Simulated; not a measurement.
# V2N6Ca6, r2SCAN: a self-consistent calculation at fixed positions

Program: an electronic-structure code (development build), plane waves with its own PAW datasets. The cell is a slab in vacuum. It was generated, and needn't be a real material.

## Input

Lengths are in Å, energies in eV and positions fractional. Keys for the starting density, mixing and convergence are left out.

```yaml
crystal:
  lattice:
    - [6.999605, 0.0, 0.0]
    - [-0.063951, 5.009054, 0.0]
    - [0.0, 0.0, 18.084486]
  atoms:
    - { symbol: V, position: [0.643612, 0.777261, 0.111163] }
    - { symbol: V, position: [0.146108, 0.268359, 0.263761] }
    - { symbol: "N", position: [0.860545, 0.754629, 0.045586] }
    - { symbol: "N", position: [0.93544, 0.28724, 0.327599] }
    - { symbol: "N", position: [0.375246, 0.76258, 0.066777] }
    - { symbol: "N", position: [0.389268, 0.262823, 0.300317] }
    - { symbol: "N", position: [0.100894, 0.267861, 0.161689] }
    - { symbol: "N", position: [0.696766, 0.755394, 0.213972] }
    - { symbol: Ca, position: [0.86629, 0.24411, 0.042714] }
    - { symbol: Ca, position: [0.911613, 0.783385, 0.335952] }
    - { symbol: Ca, position: [0.703788, 0.265663, 0.225297] }
    - { symbol: Ca, position: [0.081047, 0.762655, 0.15143] }
    - { symbol: Ca, position: [0.425572, 0.773446, 0.31327] }
    - { symbol: Ca, position: [0.367361, 0.24459, 0.060009] }
kpoints:
  mp_grid: { grid: [3, 4, 1], shift: [0.5, 0.0, 0.0] }
magnetization:
  spin_polarized: false
scf:
  occupations: { method: fermi_dirac }
  lower_state_search: "off"
hamiltonian:
  pseudopotentials: { kind: paw }
  xc: r2scan
basis:
  ecutwfc: 500
```

## Result

- Free energy: -19082.6217 eV per cell, -1363.0444 eV per atom (its zero depends on the PAW datasets)
- Energy extrapolated to zero smearing: -19082.6014 eV per cell
- Valence electrons: 116
- k-points at the start of the run: 7
- Spin: not polarised

Electrons near each atom are the smooth valence density's integral over a sphere (radii in Å: V 1.40, N 1.02, Ca 1.40). The spheres may overlap, only waves up to 11 Å⁻¹ are summed, and the values aren't ionic charges.

| Atom | Electrons |
|---|---|
| V 1 | 12.62 |
| V 2 | 13.08 |
| N 3 | 4.73 |
| N 4 | 4.76 |
| N 5 | 4.65 |
| N 6 | 4.78 |
| N 7 | 4.79 |
| N 8 | 4.78 |
| Ca 9 | 8.43 |
| Ca 10 | 8.42 |
| Ca 11 | 8.51 |
| Ca 12 | 8.51 |
| Ca 13 | 8.40 |
| Ca 14 | 8.42 |

Long-wave Fourier components of the smooth valence density, as its integral over the cell times exp(-iG·r), in electrons:

| h k l | d, Å | Re | Im |
|---|---|---|---|
| 0 0 1 | 18.084 | 34.8 | -84.0 |
| 0 0 2 | 9.042 | -23.9 | -23.8 |
| 1 0 0 | 6.999 | 7.27 | 5.41 |
| 1 0 1 | 6.527 | -0.95 | -0.17 |
| 1 0 -1 | 6.527 | -3.67 | 12.5 |
| 0 0 3 | 6.028 | 16.2 | -6.15 |
| 1 0 2 | 5.535 | 0.80 | 8.51 |
| 1 0 -2 | 5.535 | -10.9 | 1.48 |
| 0 1 0 | 5.009 | 2.40 | -0.16 |
| 0 1 1 | 4.827 | 0.41 | 1.90 |
| 0 1 -1 | 4.827 | 3.50 | 3.59 |
| 1 0 3 | 4.568 | 6.24 | 0.98 |
| 1 0 -3 | 4.568 | -5.08 | -6.92 |
| 0 0 4 | 4.521 | 1.03 | -35.6 |

This state isn't known to be the ground state.
